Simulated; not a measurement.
# Pr2In2S4O2Si, PBE: a self-consistent calculation at fixed positions

Program: an electronic-structure code (development build), plane waves with its own PAW datasets. The cell is a crystal's, with a point defect. It was generated, and needn't be a real material.

## Input

Lengths are in Å, energies in eV and positions fractional. Keys for the starting density, mixing and convergence are left out.

```yaml
crystal:
  lattice:
    - [4.094597, -0.124727, -0.185933]
    - [-0.124934, 4.044564, 0.051423]
    - [-0.591472, 0.163311, 13.060508]
  atoms:
    - { symbol: Pr, position: [0.290944, 0.279208, 0.107856] }
    - { symbol: Pr, position: [0.717002, 0.764972, 0.898997] }
    - { symbol: In, position: [0.290082, 0.209331, 0.590757] }
    - { symbol: In, position: [0.739275, 0.716008, 0.388007] }
    - { symbol: S, position: [0.229162, 0.257121, 0.41132] }
    - { symbol: S, position: [0.701122, 0.778932, 0.572373] }
    - { symbol: S, position: [0.252085, 0.237903, 0.782769] }
    - { symbol: S, position: [0.743345, 0.733933, 0.199777] }
    - { symbol: O, position: [0.779567, 0.225124, 0.993769] }
    - { symbol: O, position: [0.273527, 0.771063, 0.000929] }
    - { symbol: Si, position: [0.753775, 0.338489, 0.710503] }
kpoints:
  mp_grid: { grid: [5, 5, 2], shift: [0.0, 0.0, 0.0] }
magnetization:
  spin_polarized: false
scf:
  occupations: { method: fermi_dirac }
  lower_state_search: "off"
hamiltonian:
  pseudopotentials: { kind: paw }
  xc: pbe
basis:
  ecutwfc: 420
```

## Result

- Free energy: -30450.5424 eV per cell, -2768.2311 eV per atom (its zero depends on the PAW datasets)
- Energy extrapolated to zero smearing: -30450.0887 eV per cell
- Valence electrons: 92
- k-points at the start of the run: 26
- Spin: not polarised

Electrons near each atom are the smooth valence density's integral over a sphere (radii in Å: Pr 1.40, In 1.40, S 1.32, O 0.95, Si 1.40). The spheres may overlap, only waves up to 11 Å⁻¹ are summed, and the values aren't ionic charges.

| Atom | Electrons |
|---|---|
| Pr 1 | 10.32 |
| Pr 2 | 10.43 |
| In 3 | 11.77 |
| In 4 | 11.44 |
| S 5 | 5.38 |
| S 6 | 5.42 |
| S 7 | 5.51 |
| S 8 | 5.35 |
| O 9 | 5.62 |
| O 10 | 5.61 |
| Si 11 | 3.63 |

Long-wave Fourier components of the smooth valence density, as its integral over the cell times exp(-iG·r), in electrons:

| h k l | d, Å | Re | Im |
|---|---|---|---|
| 0 0 1 | 13.018 | 3.27 | 1.69 |
| 0 0 2 | 6.509 | 17.3 | -0.82 |
| 0 0 3 | 4.339 | 5.87 | -0.36 |
| 1 0 0 | 4.077 | -7.27 | 2.33 |
| 0 1 0 | 4.038 | 0.54 | -1.49 |
| 1 0 -1 | 3.993 | -2.91 | 1.81 |
| 0 1 1 | 3.880 | 6.99 | 5.53 |
| 0 1 -1 | 3.834 | -6.49 | -2.16 |
| 1 0 1 | 3.795 | 3.65 | -0.51 |
| 1 0 -2 | 3.603 | 18.0 | -5.43 |
| 0 1 2 | 3.464 | -16.8 | -1.38 |
| 0 1 -2 | 3.400 | 22.5 | 2.16 |
| 1 0 2 | 3.324 | -20.6 | 0.91 |
| 0 0 4 | 3.255 | -13.0 | -0.63 |

This state isn't known to be the ground state.
